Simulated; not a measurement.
# B4F8, revPBE: a self-consistent calculation at fixed positions

Program: an electronic-structure code (development build), plane waves with its own PAW datasets. The cell is a known structure type with other elements put in, at an estimated volume, with no exact symmetry. It was generated, and needn't be a real material.

## Input

Lengths are in Å, energies in eV and positions fractional. Keys for the starting density, mixing and convergence are left out.

```yaml
crystal:
  lattice:
    - [5.47182792, 0.03623333, 0.07689001]
    - [0.0431282, 6.32232118, -0.08805833]
    - [-0.9758053, -0.07043587, 4.74842663]
  atoms:
    - { symbol: B, position: [0.610301, 0.067761, 0.478955] }
    - { symbol: B, position: [0.875627, 0.564755, 0.021947] }
    - { symbol: B, position: [0.375507, 0.91983, 0.501078] }
    - { symbol: B, position: [0.110625, 0.430599, 0.994069] }
    - { symbol: F, position: [0.735255, 0.181868, 0.688473] }
    - { symbol: F, position: [0.789804, 0.72564, 0.817481] }
    - { symbol: F, position: [0.277436, 0.796461, 0.328057] }
    - { symbol: F, position: [0.215569, 0.295743, 0.178875] }
    - { symbol: F, position: [0.736399, 0.019687, 0.312229] }
    - { symbol: F, position: [0.733088, 0.531292, 0.194423] }
    - { symbol: F, position: [0.270541, 0.967996, 0.716754] }
    - { symbol: F, position: [0.22205, 0.470149, 0.75491] }
kpoints:
  mp_grid: { grid: [4, 3, 4], shift: [0.0, 0.0, 0.0] }
magnetization:
  spin_polarized: false
scf:
  occupations: { method: tetrahedron }
  lower_state_search: "off"
hamiltonian:
  pseudopotentials: { kind: paw }
  xc: revpbe
basis:
  ecutwfc: 420
```

## Result

- Free energy: -7109.9651 eV per cell, -592.4971 eV per atom (its zero depends on the PAW datasets)
- Valence electrons: 68
- k-points at the start of the run: 26
- Spin: not polarised

Electrons near each atom are the smooth valence density's integral over a sphere (radii in Å: B 1.15, F 0.96). The spheres may overlap, only waves up to 11 Å⁻¹ are summed, and the values aren't ionic charges.

| Atom | Electrons |
|---|---|
| B 1 | 6.32 |
| B 2 | 5.06 |
| B 3 | 6.37 |
| B 4 | 4.89 |
| F 5 | 6.87 |
| F 6 | 6.76 |
| F 7 | 6.97 |
| F 8 | 6.85 |
| F 9 | 6.97 |
| F 10 | 6.88 |
| F 11 | 6.87 |
| F 12 | 6.76 |

Long-wave Fourier components of the smooth valence density, as its integral over the cell times exp(-iG·r), in electrons:

| h k l | d, Å | Re | Im |
|---|---|---|---|
| 0 1 0 | 6.320 | 1.84 | 1.18 |
| 1 0 0 | 5.375 | 0.32 | 0.11 |
| 0 0 1 | 4.760 | -1.45 | 0.84 |
| 1 1 0 | 4.111 | -8.32 | 0.69 |
| 1 -1 0 | 4.079 | -7.23 | 2.24 |
| 1 0 -1 | 3.950 | 5.18 | -0.57 |
| 0 1 -1 | 3.854 | -14.5 | -1.74 |
| 0 1 1 | 3.753 | -14.5 | 0.91 |
| 1 1 -1 | 3.393 | -6.13 | -1.21 |
| 1 -1 -1 | 3.307 | 10.1 | -1.11 |
| 1 0 1 | 3.272 | 7.88 | 3.24 |
| 0 2 0 | 3.160 | 6.28 | 1.11 |
| 1 -1 1 | 2.923 | 12.8 | -4.26 |
| 1 1 1 | 2.889 | -14.7 | -3.09 |

This state isn't known to be the ground state.
